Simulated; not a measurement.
# Pd2LaGaAl2, PBE: a self-consistent calculation at fixed positions

Program: an electronic-structure code (development build), plane waves with its own PAW datasets. The cell is a crystal's, with a point defect. It was generated, and needn't be a real material.

## Input

Lengths are in Å, energies in eV and positions fractional. Keys for the starting density, mixing and convergence are left out.

```yaml
crystal:
  lattice:
    - [5.716319, -0.017654, 0.029942]
    - [-2.873448, 4.839005, 0.130716]
    - [0.022976, 0.129087, 4.353252]
  atoms:
    - { symbol: Pd, position: [0.329076, 0.655171, 0.999842] }
    - { symbol: Pd, position: [0.664943, 0.335963, 0.00382] }
    - { symbol: La, position: [0.006203, 0.999754, 0.997578] }
    - { symbol: Ga, position: [0.49883, 0.9937, 0.490438] }
    - { symbol: Al, position: [0.504545, 0.507372, 0.495901] }
    - { symbol: Al, position: [0.992785, 0.499917, 0.49422] }
kpoints:
  mp_grid: { grid: [4, 4, 4], shift: [0.0, 0.5, 0.5] }
magnetization:
  spin_polarized: false
scf:
  occupations: { method: fermi_dirac }
  lower_state_search: "off"
hamiltonian:
  pseudopotentials: { kind: paw }
  xc: pbe
basis:
  ecutwfc: 420
```

## Result

- Free energy: -25058.6101 eV per cell, -4176.4350 eV per atom (its zero depends on the PAW datasets)
- Energy extrapolated to zero smearing: -25058.5740 eV per cell
- Valence electrons: 66
- k-points at the start of the run: 32
- Spin: not polarised

Electrons near each atom are the smooth valence density's integral over a sphere (radii in Å: Pd 1.40, La 1.40, Ga 1.40, Al 1.40). The spheres may overlap, only waves up to 11 Å⁻¹ are summed, and the values aren't ionic charges.

| Atom | Electrons |
|---|---|
| Pd 1 | 17.33 |
| Pd 2 | 17.33 |
| La 3 | 8.17 |
| Ga 4 | 12.07 |
| Al 5 | 2.08 |
| Al 6 | 2.07 |

Long-wave Fourier components of the smooth valence density, as its integral over the cell times exp(-iG·r), in electrons:

| h k l | d, Å | Re | Im |
|---|---|---|---|
| 1 -1 0 | 4.932 | -18.1 | 0.15 |
| 1 0 0 | 4.903 | -18.9 | -0.52 |
| 0 1 0 | 4.824 | -1.31 | 0.08 |
| 0 0 1 | 4.347 | 22.1 | -0.97 |
| 0 1 1 | 3.330 | -17.2 | -1.09 |
| 1 0 1 | 3.319 | 2.09 | 0.38 |
| 1 -1 -1 | 3.296 | 2.67 | -1.15 |
| 1 -1 1 | 3.227 | 2.08 | 0.42 |
| 1 0 -1 | 3.191 | 1.42 | -1.16 |
| 0 1 -1 | 3.137 | -16.6 | -0.45 |
| 2 -1 0 | 2.858 | 34.0 | -0.32 |
| 1 -2 0 | 2.811 | 16.7 | -0.34 |
| 1 1 0 | 2.795 | 16.6 | 0.44 |
| 2 -2 0 | 2.466 | -0.06 | -0.52 |

This state isn't known to be the ground state.
